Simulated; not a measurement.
# Au2Re4K2, LDA: a self-consistent calculation at fixed positions

Program: an electronic-structure code (development build), plane waves with its own PAW datasets. The cell is a known structure type with other elements put in, at an estimated volume. It was generated, and needn't be a real material.

## Input

Lengths are in Å, energies in eV and positions fractional. Keys for the starting density, mixing and convergence are left out.

```yaml
crystal:
  lattice:
    - [7.06906219, 0.0, 0.0]
    - [0.0, 7.06906219, 0.0]
    - [0.0, 0.0, 3.36512667]
  atoms:
    - { symbol: Au, position: [0.5, 0.0, 0.0] }
    - { symbol: Au, position: [0.0, 0.5, 0.0] }
    - { symbol: Re, position: [0.347, 0.1528, 0.5], spin: 2, spin_axis: [1.0, 0.0, 0.0] }
    - { symbol: Re, position: [0.8472, 0.347, 0.5], spin: 2, spin_axis: [-0.5, 0.86602, 0.0] }
    - { symbol: Re, position: [0.653, 0.8472, 0.5], spin: 2, spin_axis: [-0.49999, -0.86603, 0.0] }
    - { symbol: Re, position: [0.1528, 0.653, 0.5], spin: 2, spin_axis: [1.0, 1.0e-05, 0.0] }
    - { symbol: K, position: [0.0, 0.0, 0.0] }
    - { symbol: K, position: [0.5, 0.5, 0.0] }
kpoints:
  mp_grid: { grid: [3, 3, 5], shift: [0.5, 0.5, 0.0] }
magnetization:
  noncollinear: true
  spin_orbit: false
scf:
  occupations: { method: fermi_dirac }
hamiltonian:
  pseudopotentials: { kind: paw }
  xc: lda
basis:
  ecutwfc: 420
```

## Result

- Free energy: -71127.4897 eV per cell, -8890.9362 eV per atom (its zero depends on the PAW datasets)
- Energy extrapolated to zero smearing: -71127.2286 eV per cell
- Valence electrons: 116
- k-points at the start of the run: 15
- Spin: spinor wavefunctions
- Total spin moment of the cell: about (0.0, 0.0, 0.0) μB

Electrons near each atom are the smooth valence density's integral over a sphere (radii in Å: Au 1.40, Re 1.40, K 1.40). The spheres may overlap, only waves up to 11 Å⁻¹ are summed, and the values aren't ionic charges. The spin moments are the program's own, under a smooth weight round each atom that overlaps its neighbours', so an atom can show some of a neighbour's spin and they needn't add up to the total.

| Atom | Electrons | Spin moment (x, y, z), μB |
|---|---|---|
| Au 1 | 19.01 | 0.00, 0.00, 0.00 |
| Au 2 | 19.01 | 0.00, 0.00, 0.00 |
| Re 3 | 13.89 | 0.26, 0.15, 0.00 |
| Re 4 | 13.89 | -0.26, 0.14, 0.00 |
| Re 5 | 13.89 | -0.26, -0.14, 0.00 |
| Re 6 | 13.89 | 0.26, -0.15, 0.00 |
| K 7 | 8.05 | 0.00, 0.00, 0.00 |
| K 8 | 8.05 | 0.00, 0.00, 0.00 |

Long-wave Fourier components of the smooth valence density, as its integral over the cell times exp(-iG·r), in electrons:

| h k l | d, Å | Re | Im |
|---|---|---|---|
| 0 1 0 | 7.069 | 0.03 | 0.00 |
| 1 0 0 | 7.069 | 0.03 | 0.00 |
| 1 1 0 | 4.999 | -32.9 | 0.00 |
| 1 -1 0 | 4.999 | -32.9 | 0.00 |
| 0 2 0 | 3.534 | 25.0 | 0.00 |
| 2 0 0 | 3.534 | 25.0 | 0.00 |
| 0 0 1 | 3.365 | -0.32 | 0.00 |
| 1 2 0 | 3.161 | -26.6 | 0.00 |
| 1 -2 0 | 3.161 | 26.6 | 0.00 |
| 2 1 0 | 3.161 | 26.6 | 0.00 |
| 2 -1 0 | 3.161 | -26.6 | 0.00 |
| 1 1 1 | 2.792 | -2.30 | 0.00 |
| 1 1 -1 | 2.792 | -2.30 | 0.00 |
| 1 -1 1 | 2.792 | -2.30 | 0.00 |

This state isn't known to be the ground state.
